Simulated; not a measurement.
# Se2Br8, r2SCAN: a self-consistent calculation at fixed positions

Program: an electronic-structure code (development build), plane waves with its own PAW datasets. The cell is a known structure type with other elements put in, at an estimated volume. It was generated, and needn't be a real material.

## Input

Lengths are in Å, energies in eV and positions fractional. Keys for the starting density, mixing and convergence are left out.

```yaml
crystal:
  lattice:
    - [-4.370403, 4.370403, 3.938458]
    - [4.370403, -4.370403, 3.938458]
    - [4.370403, 4.370403, -3.938458]
  atoms:
    - { symbol: Se, position: [0.0, 0.0, 0.0] }
    - { symbol: Se, position: [0.75, 0.25, 0.5] }
    - { symbol: Br, position: [0.2368, 0.9255, 0.3113] }
    - { symbol: Br, position: [0.6755, 0.8642, 0.1887] }
    - { symbol: Br, position: [0.6142, 0.9255, 0.6887] }
    - { symbol: Br, position: [0.6755, 0.4868, 0.8113] }
    - { symbol: Br, position: [0.5132, 0.3245, 0.1887] }
    - { symbol: Br, position: [0.0745, 0.7632, 0.6887] }
    - { symbol: Br, position: [0.1358, 0.3245, 0.8113] }
    - { symbol: Br, position: [0.0745, 0.3858, 0.3113] }
kpoints:
  mp_grid: { grid: [3, 3, 3], shift: [0.0, 0.0, 0.0] }
magnetization:
  spin_polarized: false
scf:
  occupations: { method: fermi_dirac }
  lower_state_search: "off"
hamiltonian:
  pseudopotentials: { kind: paw }
  xc: r2scan
basis:
  ecutwfc: 500
```

## Result

- Free energy: -33297.3018 eV per cell, -3329.7302 eV per atom (its zero depends on the PAW datasets)
- Energy extrapolated to zero smearing: -33297.2737 eV per cell
- Valence electrons: 88
- k-points at the start of the run: 6
- Spin: not polarised

Electrons near each atom are the smooth valence density's integral over a sphere (radii in Å: Se 1.40, Br 1.40). The spheres may overlap, only waves up to 11 Å⁻¹ are summed, and the values aren't ionic charges.

| Atom | Electrons |
|---|---|
| Se 1 | 14.40 |
| Se 2 | 14.40 |
| Br 3 | 5.90 |
| Br 4 | 5.90 |
| Br 5 | 5.90 |
| Br 6 | 5.90 |
| Br 7 | 5.90 |
| Br 8 | 5.90 |
| Br 9 | 5.90 |
| Br 10 | 5.90 |

Long-wave Fourier components of the smooth valence density, as its integral over the cell times exp(-iG·r), in electrons:

| h k l | d, Å | Re | Im |
|---|---|---|---|
| 0 1 0 | 5.851 | 13.3 | -13.3 |
| 0 1 -1 | 5.851 | 13.3 | 13.3 |
| 1 0 0 | 5.851 | 13.3 | 13.3 |
| 1 0 -1 | 5.851 | 13.3 | -13.3 |
| 1 -1 1 | 4.370 | 30.3 | 0.00 |
| 1 -1 -1 | 4.370 | 30.3 | 0.00 |
| 0 1 1 | 3.502 | 5.76 | 5.76 |
| 0 1 -2 | 3.502 | 5.76 | -5.76 |
| 1 0 1 | 3.502 | 5.76 | -5.76 |
| 1 0 -2 | 3.502 | 5.76 | 5.76 |
| 1 -2 0 | 3.502 | 5.76 | -5.76 |
| 1 -2 1 | 3.502 | 5.76 | 5.76 |
| 2 -1 0 | 3.502 | 5.76 | -5.76 |
| 2 -1 -1 | 3.502 | 5.76 | 5.76 |

This state isn't known to be the ground state.
